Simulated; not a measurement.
# Rb2HCl6Na, PBE: a self-consistent calculation at fixed positions

Program: an electronic-structure code (development build), plane waves with its own PAW datasets. The cell is a known structure type with other elements put in, then strained and with its atoms displaced. It was generated, and needn't be a real material.

## Input

Lengths are in Å, energies in eV and positions fractional. Keys for the starting density, mixing and convergence are left out.

```yaml
crystal:
  lattice:
    - [0.034661, 5.205178, 5.247825]
    - [5.185055, 0.01531, 5.267176]
    - [5.167793, 5.207267, 0.032572]
  atoms:
    - { symbol: Rb, position: [0.763171, 0.755574, 0.71283] }
    - { symbol: Rb, position: [0.271207, 0.265207, 0.234633] }
    - { symbol: H, position: [0.519236, 0.470483, 0.487437] }
    - { symbol: Cl, position: [0.302828, 0.722643, 0.716907] }
    - { symbol: Cl, position: [0.751276, 0.275119, 0.751441] }
    - { symbol: Cl, position: [0.739222, 0.240621, 0.244164] }
    - { symbol: Cl, position: [0.226222, 0.72826, 0.268147] }
    - { symbol: Cl, position: [0.769585, 0.74094, 0.247083] }
    - { symbol: Cl, position: [0.258218, 0.233701, 0.75351] }
    - { symbol: Na, position: [0.97918, 0.039449, 0.996208] }
kpoints:
  mp_grid: { grid: [3, 3, 3], shift: [0.0, 0.0, 0.5] }
magnetization:
  spin_polarized: false
scf:
  occupations: { method: fermi_dirac }
  lower_state_search: "off"
hamiltonian:
  pseudopotentials: { kind: paw }
  xc: pbe
total_charge: -1
basis:
  ecutwfc: 420
```

## Result

- Free energy: -14520.5327 eV per cell, -1452.0533 eV per atom (its zero depends on the PAW datasets)
- Energy extrapolated to zero smearing: -14520.3856 eV per cell
- Valence electrons: 71
- k-points at the start of the run: 14
- Spin: not polarised

Electrons near each atom are the smooth valence density's integral over a sphere (radii in Å: Rb 1.40, H 0.66, Cl 1.28, Na 1.40). The spheres may overlap, only waves up to 11 Å⁻¹ are summed, and the values aren't ionic charges.

| Atom | Electrons |
|---|---|
| Rb 1 | 7.45 |
| Rb 2 | 7.44 |
| H 3 | 0.31 |
| Cl 4 | 6.10 |
| Cl 5 | 6.17 |
| Cl 6 | 6.19 |
| Cl 7 | 6.14 |
| Cl 8 | 6.14 |
| Cl 9 | 6.17 |
| Na 10 | 8.60 |

Long-wave Fourier components of the smooth valence density, as its integral over the cell times exp(-iG·r), in electrons:

| h k l | d, Å | Re | Im |
|---|---|---|---|
| 1 1 1 | 6.035 | 12.3 | -0.85 |
| 0 1 0 | 6.012 | 4.46 | -2.16 |
| 0 0 1 | 5.985 | 4.93 | -0.12 |
| 1 0 0 | 5.982 | 5.88 | 1.54 |
| 1 1 0 | 5.241 | 6.50 | 1.99 |
| 1 0 1 | 5.199 | 6.64 | -0.80 |
| 0 1 1 | 5.159 | 7.04 | -5.43 |
| 2 1 1 | 3.696 | 8.90 | -0.86 |
| 1 2 1 | 3.695 | 8.29 | -5.71 |
| 0 1 -1 | 3.686 | 8.69 | -5.51 |
| 1 1 2 | 3.668 | 9.03 | -0.34 |
| 1 0 -1 | 3.658 | 9.11 | 1.96 |
| 1 -1 0 | 3.656 | 8.96 | 1.95 |
| 2 2 1 | 3.165 | 8.32 | -0.94 |

This state isn't known to be the ground state.
